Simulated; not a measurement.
# Ni10Tb2, PBE +U: a self-consistent calculation at fixed positions

Program: an electronic-structure code (development build), plane waves with its own PAW datasets. The cell matches entry 1523789 of the Crystallography Open Database, at 0.990 times its volume per atom.

## Input

Lengths are in Å, energies in eV and positions fractional. Keys for the starting density, mixing and convergence are left out.

```yaml
crystal:
  lattice:
    - [4.87815691, 0.0, 0.0]
    - [-2.43907846, 4.22460948, 0.0]
    - [0.0, 0.0, 7.90632215]
  atoms:
    - { symbol: Ni, position: [0.5, 0.0, 0.25], spin: 2.0 }
    - { symbol: Ni, position: [0.5, 0.0, 0.75], spin: 2.0 }
    - { symbol: Ni, position: [0.5, 0.5, 0.25], spin: 2.0 }
    - { symbol: Ni, position: [0.5, 0.5, 0.75], spin: 2.0 }
    - { symbol: Ni, position: [0.0, 0.5, 0.25], spin: 2.0 }
    - { symbol: Ni, position: [0.0, 0.5, 0.75], spin: 2.0 }
    - { symbol: Ni, position: [0.3333, 0.6667, 0.0], spin: 2.0 }
    - { symbol: Ni, position: [0.3333, 0.6667, 0.5], spin: 2.0 }
    - { symbol: Ni, position: [0.6666, 0.3333, 0.0], spin: 2.0 }
    - { symbol: Ni, position: [0.6666, 0.3333, 0.5], spin: 2.0 }
    - { symbol: Tb, position: [0.0, 0.0, 0.0], spin: 6.0 }
    - { symbol: Tb, position: [0.0, 0.0, 0.5], spin: 6.0 }
kpoints:
  mp_grid: { grid: [4, 4, 3], shift: [0.0, 0.0, 0.0] }
magnetization:
  spin_polarized: true
scf:
  occupations: { method: fermi_dirac }
hamiltonian:
  pseudopotentials: { kind: paw }
  xc: pbe
  hubbard:
    projectors: all-electron-ortho-atomic
    sites:
      - { species: Ni, l: d, u_eff: 6.69 }
      - { species: Tb, l: f, u_eff: 4.64 }
basis:
  ecutwfc: 420
```

## Result

- Free energy: -78260.8883 eV per cell, -6521.7407 eV per atom (its zero depends on the PAW datasets)
- Energy extrapolated to zero smearing: -78260.7992 eV per cell
- Valence electrons: 218
- k-points at the start of the run: 26 (the crystal's symmetry wasn't imposed)
- Spin: collinear

Electrons near each atom are the smooth valence density's integral over a sphere (radii in Å: Ni 1.38, Tb 1.40). The spheres may overlap, only waves up to 11 Å⁻¹ are summed, and the values aren't ionic charges. The spin moments are the program's own, from other spheres that don't overlap.

| Atom | Electrons | Spin moment, μB |
|---|---|---|
| Ni 1 | 17.96 | -0.90 |
| Ni 2 | 17.96 | -0.90 |
| Ni 3 | 17.92 | -0.92 |
| Ni 4 | 17.92 | -0.92 |
| Ni 5 | 17.92 | -0.92 |
| Ni 6 | 17.92 | -0.92 |
| Ni 7 | 17.94 | -0.90 |
| Ni 8 | 17.94 | -0.90 |
| Ni 9 | 17.94 | -0.90 |
| Ni 10 | 17.94 | -0.90 |
| Tb 11 | 16.83 | 6.21 |
| Tb 12 | 16.83 | 6.21 |

Long-wave Fourier components of the smooth valence density, as its integral over the cell times exp(-iG·r), in electrons:

| h k l | d, Å | Re | Im |
|---|---|---|---|
| 0 1 0 | 4.225 | -33.4 | 0.00 |
| 1 -1 0 | 4.225 | -33.5 | -0.01 |
| 1 0 0 | 4.225 | -33.5 | -0.01 |
| 0 0 2 | 3.953 | -2.67 | 0.00 |
| 0 1 2 | 2.886 | 22.2 | 0.00 |
| 0 1 -2 | 2.886 | 22.2 | 0.00 |
| 1 -1 2 | 2.886 | 22.2 | -0.01 |
| 1 -1 -2 | 2.886 | 22.2 | -0.01 |
| 1 0 2 | 2.886 | 22.2 | -0.01 |
| 1 0 -2 | 2.886 | 22.2 | -0.01 |
| 1 -2 0 | 2.439 | 43.3 | 0.02 |
| 1 1 0 | 2.439 | 43.3 | 0.02 |
| 2 -1 0 | 2.439 | 43.3 | 0.03 |
| 1 -2 1 | 2.331 | 0.07 | 0.00 |

This state isn't known to be the ground state. An open f shell has many self-consistent states, and a run often ends in a higher one.
